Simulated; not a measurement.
# La2Se7V2O2, r2SCAN: a self-consistent calculation at fixed positions

Program: an electronic-structure code (development build), plane waves with its own PAW datasets. The cell is a stack of two films. It was generated, and needn't be a real material.

## Input

Lengths are in Å, energies in eV and positions fractional. Keys for the starting density, mixing and convergence are left out.

```yaml
crystal:
  lattice:
    - [3.989664, -0.036316, -0.002073]
    - [-1.025041, 5.632044, 0.040412]
    - [-0.006659, 0.090489, 12.864136]
  atoms:
    - { symbol: La, position: [0.625311, 0.115959, 0.091484] }
    - { symbol: La, position: [0.17951, 0.198408, 0.351936] }
    - { symbol: Se, position: [0.330218, 0.587284, 0.100952] }
    - { symbol: Se, position: [0.459855, 0.796846, 0.347165] }
    - { symbol: Se, position: [0.037684, 0.958317, 0.585418] }
    - { symbol: Se, position: [0.777238, 0.408221, 0.534066] }
    - { symbol: V, position: [0.947143, 0.668398, 0.221921] }
    - { symbol: V, position: [0.409052, 0.677185, 0.552341] }
    - { symbol: O, position: [0.04058, 0.992547, 0.174155] }
    - { symbol: O, position: [0.729277, 0.347519, 0.254394] }
    - { symbol: Se, position: [0.552451, 0.547976, 0.848148] }
    - { symbol: Se, position: [0.037153, 0.200038, 0.690758] }
    - { symbol: Se, position: [0.008149, 0.862509, 0.913906] }
kpoints:
  mp_grid: { grid: [5, 3, 2], shift: [0.5, 0.0, 0.5] }
magnetization:
  spin_polarized: false
scf:
  occupations: { method: fermi_dirac }
  lower_state_search: "off"
hamiltonian:
  pseudopotentials: { kind: paw }
  xc: r2scan
basis:
  ecutwfc: 500
```

## Result

- Free energy: -57856.3925 eV per cell, -4450.4917 eV per atom (its zero depends on the PAW datasets)
- Energy extrapolated to zero smearing: -57856.1725 eV per cell
- Valence electrons: 172
- k-points at the start of the run: 15
- Spin: not polarised

Electrons near each atom are the smooth valence density's integral over a sphere (radii in Å: La 1.40, Se 1.40, V 1.40, O 0.95). The spheres may overlap, only waves up to 11 Å⁻¹ are summed, and the values aren't ionic charges.

| Atom | Electrons |
|---|---|
| La 1 | 8.21 |
| La 2 | 8.19 |
| Se 3 | 15.19 |
| Se 4 | 15.23 |
| Se 5 | 15.73 |
| Se 6 | 15.20 |
| V 7 | 12.62 |
| V 8 | 12.01 |
| O 9 | 5.78 |
| O 10 | 5.73 |
| Se 11 | 14.76 |
| Se 12 | 15.44 |
| Se 13 | 14.87 |

Long-wave Fourier components of the smooth valence density, as its integral over the cell times exp(-iG·r), in electrons:

| h k l | d, Å | Re | Im |
|---|---|---|---|
| 0 0 1 | 12.863 | -12.9 | -8.69 |
| 0 0 2 | 6.432 | 1.17 | -17.1 |
| 0 1 0 | 5.622 | -5.92 | 21.3 |
| 0 1 1 | 5.178 | 7.99 | 14.5 |
| 0 1 -1 | 5.125 | -16.0 | 8.45 |
| 0 0 3 | 4.288 | -13.8 | 30.7 |
| 0 1 2 | 4.263 | -16.1 | 6.94 |
| 0 1 -2 | 4.204 | 13.9 | 10.0 |
| 1 0 0 | 3.919 | 12.5 | -3.58 |
| 1 0 1 | 3.750 | -7.70 | 10.2 |
| 1 0 -1 | 3.747 | -0.23 | -15.6 |
| 1 -1 0 | 3.542 | 19.3 | 4.31 |
| 0 1 3 | 3.433 | 9.42 | -8.79 |
| 1 -1 -1 | 3.422 | 8.42 | -32.7 |

This state isn't known to be the ground state.
